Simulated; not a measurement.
# Th2Cl8, r2SCAN: a self-consistent calculation at fixed positions

Program: an electronic-structure code (development build), plane waves with its own PAW datasets. The cell matches entry 4031205 of the Crystallography Open Database, at 1.010 times its volume per atom.

## Input

Lengths are in Å, energies in eV and positions fractional. Keys for the starting density, mixing and convergence are left out.

```yaml
crystal:
  lattice:
    - [-4.258924, 4.258924, 3.75333]
    - [4.258924, -4.258924, 3.75333]
    - [4.258924, 4.258924, -3.75333]
  atoms:
    - { symbol: Th, position: [0.125, 0.875, 0.25] }
    - { symbol: Th, position: [0.875, 0.125, 0.75] }
    - { symbol: Cl, position: [0.356, 0.795, 0.561] }
    - { symbol: Cl, position: [0.795, 0.734, 0.439] }
    - { symbol: Cl, position: [0.734, 0.795, 0.939] }
    - { symbol: Cl, position: [0.795, 0.356, 0.061] }
    - { symbol: Cl, position: [0.644, 0.205, 0.439] }
    - { symbol: Cl, position: [0.205, 0.644, 0.939] }
    - { symbol: Cl, position: [0.266, 0.205, 0.061] }
    - { symbol: Cl, position: [0.205, 0.266, 0.561] }
kpoints:
  mp_grid: { grid: [3, 3, 3], shift: [0.0, 0.0, 0.0] }
magnetization:
  spin_polarized: false
scf:
  occupations: { method: fermi_dirac, width: 0.0168 }
  lower_state_search: "off"
hamiltonian:
  pseudopotentials: { kind: paw }
  xc: r2scan
basis:
  ecutwfc: 500
```

## Result

- Free energy: -35182.3239 eV per cell, -3518.2324 eV per atom (its zero depends on the PAW datasets)
- Energy extrapolated to zero smearing: -35182.3239 eV per cell
- Valence electrons: 80
- k-points at the start of the run: 6
- Spin: not polarised

Electrons near each atom are the smooth valence density's integral over a sphere (radii in Å: Th 1.40, Cl 1.28). The spheres may overlap, only waves up to 11 Å⁻¹ are summed, and the values aren't ionic charges.

| Atom | Electrons |
|---|---|
| Th 1 | 8.39 |
| Th 2 | 8.39 |
| Cl 3 | 6.26 |
| Cl 4 | 6.26 |
| Cl 5 | 6.26 |
| Cl 6 | 6.26 |
| Cl 7 | 6.26 |
| Cl 8 | 6.26 |
| Cl 9 | 6.26 |
| Cl 10 | 6.26 |

Long-wave Fourier components of the smooth valence density, as its integral over the cell times exp(-iG·r), in electrons:

| h k l | d, Å | Re | Im |
|---|---|---|---|
| 0 1 0 | 5.632 | 9.61 | 0.00 |
| 0 1 -1 | 5.632 | -9.61 | 0.00 |
| 1 0 0 | 5.632 | 9.61 | 0.00 |
| 1 0 -1 | 5.632 | 9.61 | 0.00 |
| 1 -1 1 | 4.259 | -18.0 | 0.00 |
| 1 -1 -1 | 4.259 | 18.0 | 0.00 |
| 0 1 1 | 3.397 | -2.58 | 0.00 |
| 0 1 -2 | 3.397 | 2.58 | 0.00 |
| 1 0 1 | 3.397 | 2.58 | 0.00 |
| 1 0 -2 | 3.397 | 2.58 | 0.00 |
| 1 -2 0 | 3.397 | 2.58 | 0.00 |
| 1 -2 1 | 3.397 | 2.58 | 0.00 |
| 2 -1 0 | 3.397 | 2.58 | 0.00 |
| 2 -1 -1 | 3.397 | -2.58 | 0.00 |

This state isn't known to be the ground state.
